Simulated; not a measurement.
# Lu2Br2O2, PBE: a self-consistent calculation at fixed positions

Program: an electronic-structure code (development build), plane waves with its own PAW datasets. The cell is strained, with displaced atoms. It was generated, and needn't be a real material.

## Input

Lengths are in Å, energies in eV and positions fractional. Keys for the starting density, mixing and convergence are left out.

```yaml
crystal:
  lattice:
    - [3.710597, -0.000122, 0.031587]
    - [-0.000122, 3.76103, -0.028934]
    - [0.070095, -0.064206, 8.124769]
  atoms:
    - { symbol: Lu, position: [0.731391, 0.763795, 0.393444] }
    - { symbol: Lu, position: [0.264209, 0.215922, 0.648295] }
    - { symbol: Br, position: [0.194981, 0.275541, 0.153454] }
    - { symbol: Br, position: [0.709619, 0.743497, 0.840371] }
    - { symbol: O, position: [0.774732, 0.235342, 0.507235] }
    - { symbol: O, position: [0.190542, 0.744526, 0.500953] }
kpoints:
  mp_grid: { grid: [5, 5, 3], shift: [0.0, 0.0, 0.5] }
magnetization:
  spin_polarized: false
scf:
  occupations: { method: fermi_dirac }
  lower_state_search: "off"
hamiltonian:
  pseudopotentials: { kind: paw }
  xc: pbe
basis:
  ecutwfc: 420
```

## Result

- Free energy: -36176.6925 eV per cell, -6029.4487 eV per atom (its zero depends on the PAW datasets)
- Energy extrapolated to zero smearing: -36176.6925 eV per cell
- Valence electrons: 76
- k-points at the start of the run: 38
- Spin: not polarised

Electrons near each atom are the smooth valence density's integral over a sphere (radii in Å: Lu 1.40, Br 1.40, O 0.95). The spheres may overlap, only waves up to 11 Å⁻¹ are summed, and the values aren't ionic charges.

| Atom | Electrons |
|---|---|
| Lu 1 | 23.50 |
| Lu 2 | 23.07 |
| Br 3 | 6.09 |
| Br 4 | 6.13 |
| O 5 | 5.87 |
| O 6 | 5.88 |

Long-wave Fourier components of the smooth valence density, as its integral over the cell times exp(-iG·r), in electrons:

| h k l | d, Å | Re | Im |
|---|---|---|---|
| 0 0 1 | 8.123 | -37.0 | 4.59 |
| 0 0 2 | 4.062 | 6.01 | -0.45 |
| 0 1 0 | 3.761 | 5.23 | 0.45 |
| 1 0 0 | 3.710 | -0.96 | 0.35 |
| 0 1 -1 | 3.433 | -24.3 | -6.37 |
| 1 0 1 | 3.397 | 20.4 | -5.48 |
| 0 1 1 | 3.393 | 15.7 | -1.27 |
| 1 0 -1 | 3.353 | -19.7 | -2.05 |
| 0 1 -2 | 2.781 | 36.0 | 9.98 |
| 1 0 2 | 2.763 | -33.2 | 6.59 |
| 0 1 2 | 2.738 | -36.0 | 6.46 |
| 1 0 -2 | 2.716 | 37.1 | 10.2 |
| 0 0 3 | 2.708 | 9.16 | -8.87 |
| 1 1 0 | 2.641 | -27.8 | -2.10 |

This state isn't known to be the ground state.
